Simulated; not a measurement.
# Ce2MnN3Pr2In2S4O2, PBEsol: a self-consistent calculation at fixed positions

Program: an electronic-structure code (development build), plane waves with its own PAW datasets. The cell is a stack of two films. It was generated, and needn't be a real material.

## Input

Lengths are in Å, energies in eV and positions fractional. Keys for the starting density, mixing and convergence are left out.

```yaml
crystal:
  lattice:
    - [3.863709, -0.008309, -0.017379]
    - [0.00798, -3.707354, -0.000114]
    - [-0.092226, 0.00063, 20.40652]
  atoms:
    - { symbol: Ce, position: [0.419852, 0.326086, 0.215353] }
    - { symbol: Ce, position: [0.415752, 0.327259, 0.054978] }
    - { symbol: Mn, position: [0.922843, 0.827429, 0.135345] }
    - { symbol: "N", position: [0.419492, 0.820894, 0.137228] }
    - { symbol: "N", position: [0.920092, 0.830849, 0.047465] }
    - { symbol: "N", position: [0.922927, 0.821686, 0.225196] }
    - { symbol: Pr, position: [0.943053, 0.909603, 0.561091] }
    - { symbol: Pr, position: [0.4377, 0.412107, 0.429752] }
    - { symbol: In, position: [0.941828, 0.915808, 0.914405] }
    - { symbol: In, position: [0.442915, 0.41633, 0.767672] }
    - { symbol: S, position: [0.936234, 0.917521, 0.780462] }
    - { symbol: S, position: [0.445483, 0.410051, 0.899833] }
    - { symbol: S, position: [0.943988, 0.911677, 0.355781] }
    - { symbol: S, position: [0.442805, 0.411964, 0.638265] }
    - { symbol: O, position: [0.925493, 0.411583, 0.496989] }
    - { symbol: O, position: [0.444305, 0.90513, 0.496017] }
kpoints:
  mp_grid: { grid: [5, 5, 1], shift: [0.5, 0.5, 0.0] }
magnetization:
  spin_polarized: false
scf:
  occupations: { method: cold, width: 0.0869 }
  lower_state_search: "off"
hamiltonian:
  pseudopotentials: { kind: paw }
  xc: pbesol
total_charge: -2
basis:
  ecutwfc: 420
```

## Result

- Free energy: -47362.6333 eV per cell, -2960.1646 eV per atom (its zero depends on the PAW datasets)
- Energy extrapolated to zero smearing: -47362.6046 eV per cell
- Valence electrons: 144
- k-points at the start of the run: 13
- Spin: not polarised

Electrons near each atom are the smooth valence density's integral over a sphere (radii in Å: Ce 1.40, Mn 1.40, N 1.02, Pr 1.40, In 1.40, S 1.32, O 0.95). The spheres may overlap, only waves up to 11 Å⁻¹ are summed, and the values aren't ionic charges.

| Atom | Electrons |
|---|---|
| Ce 1 | 9.44 |
| Ce 2 | 9.45 |
| Mn 3 | 16.03 |
| N 4 | 4.98 |
| N 5 | 4.81 |
| N 6 | 4.76 |
| Pr 7 | 10.58 |
| Pr 8 | 10.56 |
| In 9 | 11.52 |
| In 10 | 11.53 |
| S 11 | 5.39 |
| S 12 | 5.41 |
| S 13 | 5.26 |
| S 14 | 5.32 |
| O 15 | 5.72 |
| O 16 | 5.71 |

Long-wave Fourier components of the smooth valence density, as its integral over the cell times exp(-iG·r), in electrons:

| h k l | d, Å | Re | Im |
|---|---|---|---|
| 0 0 1 | 20.406 | 7.73 | -9.24 |
| 0 0 2 | 10.203 | 11.3 | -12.7 |
| 0 0 3 | 6.802 | -33.4 | -10.0 |
| 0 0 4 | 5.101 | -0.42 | 5.34 |
| 0 0 5 | 4.081 | -3.60 | 12.0 |
| 1 0 0 | 3.864 | 2.72 | 1.59 |
| 1 0 -1 | 3.802 | 4.73 | 7.19 |
| 1 0 1 | 3.790 | 7.98 | -2.90 |
| 0 1 0 | 3.707 | 4.97 | 10.0 |
| 0 1 -1 | 3.648 | -1.72 | 14.5 |
| 0 1 1 | 3.648 | 16.5 | 2.25 |
| 1 0 -2 | 3.624 | 5.67 | 6.97 |
| 1 0 2 | 3.602 | 9.28 | -0.85 |
| 0 1 -2 | 3.485 | -4.12 | 7.90 |

This state isn't known to be the ground state.
